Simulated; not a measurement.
# Te2S2Ce2, a composed functional: a self-consistent calculation at fixed positions

Program: an electronic-structure code (development build), plane waves with its own PAW datasets. The cell is a known structure type with other elements put in, at an estimated volume. It was generated, and needn't be a real material.

## Input

Lengths are in Å, energies in eV and positions fractional. Keys for the starting density, mixing and convergence are left out.

```yaml
crystal:
  lattice:
    - [4.450428, 0.0, 0.0]
    - [0.0, 4.450428, 0.0]
    - [0.0, 0.0, 7.745687]
  atoms:
    - { symbol: Te, position: [0.75, 0.25, 0.0] }
    - { symbol: Te, position: [0.25, 0.75, 0.0] }
    - { symbol: S, position: [0.25, 0.25, 0.648] }
    - { symbol: S, position: [0.75, 0.75, 0.352] }
    - { symbol: Ce, position: [0.25, 0.25, 0.2316] }
    - { symbol: Ce, position: [0.75, 0.75, 0.7684] }
kpoints:
  mp_grid: { grid: [4, 4, 3], shift: [0.0, 0.0, 0.5] }
magnetization:
  spin_polarized: false
scf:
  occupations: { method: fermi_dirac }
  lower_state_search: standard
hamiltonian:
  pseudopotentials: { kind: paw }
  xc: { exchange: r2scan, correlation: pbe }
basis:
  ecutwfc: 500
```

## Result

- Free energy: -28984.9129 eV per cell, -4830.8188 eV per atom (its zero depends on the PAW datasets)
- Energy extrapolated to zero smearing: -28984.8555 eV per cell
- Valence electrons: 68
- k-points at the start of the run: 12
- Spin: not polarised

Electrons near each atom are the smooth valence density's integral over a sphere (radii in Å: Te 1.40, S 1.32, Ce 1.40). The spheres may overlap, only waves up to 11 Å⁻¹ are summed, and the values aren't ionic charges.

| Atom | Electrons |
|---|---|
| Te 1 | 14.51 |
| Te 2 | 14.51 |
| S 3 | 5.21 |
| S 4 | 5.21 |
| Ce 5 | 9.38 |
| Ce 6 | 9.38 |

Long-wave Fourier components of the smooth valence density, as its integral over the cell times exp(-iG·r), in electrons:

| h k l | d, Å | Re | Im |
|---|---|---|---|
| 0 0 1 | 7.746 | 25.0 | 0.00 |
| 0 0 2 | 3.873 | 8.20 | 0.00 |
| 0 1 1 | 3.859 | -6.65 | 0.00 |
| 0 1 -1 | 3.859 | 6.65 | 0.00 |
| 1 0 1 | 3.859 | -6.65 | 0.00 |
| 1 0 -1 | 3.859 | 6.65 | 0.00 |
| 1 1 0 | 3.147 | 4.17 | 0.00 |
| 1 -1 0 | 3.147 | -4.17 | 0.00 |
| 0 1 2 | 2.921 | -7.10 | 0.00 |
| 0 1 -2 | 2.921 | 7.10 | 0.00 |
| 1 0 2 | 2.921 | -7.10 | 0.00 |
| 1 0 -2 | 2.921 | 7.10 | 0.00 |
| 1 1 1 | 2.916 | 20.4 | 0.00 |
| 1 1 -1 | 2.916 | 20.4 | 0.00 |

This state isn't known to be the ground state.
